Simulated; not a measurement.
# H2Cl2, r2SCAN: a self-consistent calculation at fixed positions

Program: an electronic-structure code (development build), plane waves with its own PAW datasets. The cell is strained, with displaced atoms. It was generated, and needn't be a real material.

## Input

Lengths are in Å, energies in eV and positions fractional. Keys for the starting density, mixing and convergence are left out.

```yaml
crystal:
  lattice:
    - [-2.57423, 0.000584, 2.815172]
    - [-0.001885, -5.599936, -0.002712]
    - [2.677357, 0.002356, 2.904632]
  atoms:
    - { symbol: H, position: [0.887336, 0.850765, 0.094266] }
    - { symbol: H, position: [0.065762, 0.332946, 0.930899] }
    - { symbol: Cl, position: [0.744473, 0.000213, 0.268102] }
    - { symbol: Cl, position: [0.238765, 0.504332, 0.742167] }
kpoints:
  mp_grid: { grid: [5, 3, 5], shift: [0.0, 0.0, 0.0] }
magnetization:
  spin_polarized: false
scf:
  occupations: { method: fermi_dirac }
  lower_state_search: "off"
hamiltonian:
  pseudopotentials: { kind: paw }
  xc: r2scan
basis:
  ecutwfc: 500
```

## Result

- Free energy: -2200.9817 eV per cell, -550.2454 eV per atom (its zero depends on the PAW datasets)
- Energy extrapolated to zero smearing: -2200.9817 eV per cell
- Valence electrons: 16
- k-points at the start of the run: 38
- Spin: not polarised

Electrons near each atom are the smooth valence density's integral over a sphere (radii in Å: H 0.66, Cl 1.28). The spheres may overlap, only waves up to 11 Å⁻¹ are summed, and the values aren't ionic charges.

| Atom | Electrons |
|---|---|
| H 1 | 0.91 |
| H 2 | 0.68 |
| Cl 3 | 6.44 |
| Cl 4 | 6.29 |

Long-wave Fourier components of the smooth valence density, as its integral over the cell times exp(-iG·r), in electrons:

| h k l | d, Å | Re | Im |
|---|---|---|---|
| 0 1 0 | 5.600 | 0.06 | 0.11 |
| 0 0 1 | 3.936 | 0.41 | -0.08 |
| 1 0 0 | 3.801 | 1.27 | 0.17 |
| 0 1 -1 | 3.222 | -0.62 | 7.93 |
| 0 1 1 | 3.218 | 0.19 | -8.03 |
| 1 -1 0 | 3.145 | 0.07 | 7.82 |
| 1 1 0 | 3.145 | -0.84 | 7.68 |
| 1 0 1 | 2.859 | 7.29 | 0.20 |
| 0 2 0 | 2.800 | 6.01 | 0.89 |
| 1 0 -1 | 2.625 | -5.26 | -0.36 |
| 1 -1 1 | 2.547 | 0.10 | -0.54 |
| 1 1 1 | 2.545 | 0.07 | -0.41 |
| 1 1 -1 | 2.377 | -0.56 | 0.08 |
| 1 -1 -1 | 2.376 | 0.39 | 0.47 |

This state isn't known to be the ground state.
